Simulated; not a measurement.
# C2O6Lu4, a composed functional: a self-consistent calculation at fixed positions

Program: an electronic-structure code (development build), plane waves with its own PAW datasets. The cell is a known structure type with other elements put in, then strained and with its atoms displaced. It was generated, and needn't be a real material.

## Input

Lengths are in Å, energies in eV and positions fractional. Keys for the starting density, mixing and convergence are left out.

```yaml
crystal:
  lattice:
    - [2.59195, 4.508245, -0.000278]
    - [-2.598425, 4.511984, 0.002959]
    - [-0.003723, 0.00178, 5.965]
  atoms:
    - { symbol: C, position: [0.000115, 0.998544, 0.247555] }
    - { symbol: C, position: [0.998659, 0.001196, 0.749481] }
    - { symbol: O, position: [0.299261, 0.709337, 0.251728] }
    - { symbol: O, position: [0.296311, 0.001095, 0.748991] }
    - { symbol: O, position: [0.99318, 0.301419, 0.250741] }
    - { symbol: O, position: [0.716552, 0.290432, 0.742106] }
    - { symbol: O, position: [0.711471, 0.999942, 0.252748] }
    - { symbol: O, position: [0.992069, 0.717514, 0.749466] }
    - { symbol: Lu, position: [0.336044, 0.330432, 0.997514] }
    - { symbol: Lu, position: [0.668373, 0.666966, 0.501088] }
    - { symbol: Lu, position: [0.674667, 0.66447, 0.997405] }
    - { symbol: Lu, position: [0.331085, 0.33618, 0.500291] }
kpoints:
  mp_grid: { grid: [4, 4, 3], shift: [0.5, 0.5, 0.5] }
magnetization:
  spin_polarized: false
scf:
  occupations: { method: fermi_dirac }
  lower_state_search: "off"
hamiltonian:
  pseudopotentials: { kind: paw }
  xc: { exchange: r2scan, correlation: pbe }
basis:
  ecutwfc: 500
```

## Result

- Free energy: -62876.7941 eV per cell, -5239.7328 eV per atom (its zero depends on the PAW datasets)
- Energy extrapolated to zero smearing: -62876.7315 eV per cell
- Valence electrons: 144
- k-points at the start of the run: 24
- Spin: not polarised

Electrons near each atom are the smooth valence density's integral over a sphere (radii in Å: C 1.06, O 0.95, Lu 1.40). The spheres may overlap, only waves up to 11 Å⁻¹ are summed, and the values aren't ionic charges.

| Atom | Electrons |
|---|---|
| C 1 | 4.13 |
| C 2 | 4.23 |
| O 3 | 5.78 |
| O 4 | 5.78 |
| O 5 | 5.77 |
| O 6 | 5.82 |
| O 7 | 5.80 |
| O 8 | 5.81 |
| Lu 9 | 23.21 |
| Lu 10 | 23.26 |
| Lu 11 | 23.24 |
| Lu 12 | 23.23 |

Long-wave Fourier components of the smooth valence density, as its integral over the cell times exp(-iG·r), in electrons:

| h k l | d, Å | Re | Im |
|---|---|---|---|
| 0 0 1 | 5.965 | -0.46 | 0.88 |
| 1 1 0 | 4.510 | -31.2 | 0.15 |
| 0 1 0 | 4.502 | -30.3 | 0.00 |
| 1 0 0 | 4.496 | -29.2 | 1.33 |
| 1 1 1 | 3.599 | -0.62 | -0.39 |
| 1 1 -1 | 3.596 | -0.71 | 0.70 |
| 0 1 1 | 3.596 | 0.38 | -0.12 |
| 1 0 -1 | 3.592 | 0.42 | 0.57 |
| 0 1 -1 | 3.591 | 0.35 | -0.49 |
| 1 0 1 | 3.589 | 0.10 | 0.25 |
| 0 0 2 | 2.982 | 38.6 | 0.48 |
| 1 2 0 | 2.603 | 55.9 | 0.05 |
| 2 1 0 | 2.600 | 55.7 | -1.32 |
| 1 -1 0 | 2.595 | 55.7 | -1.02 |

This state isn't known to be the ground state.
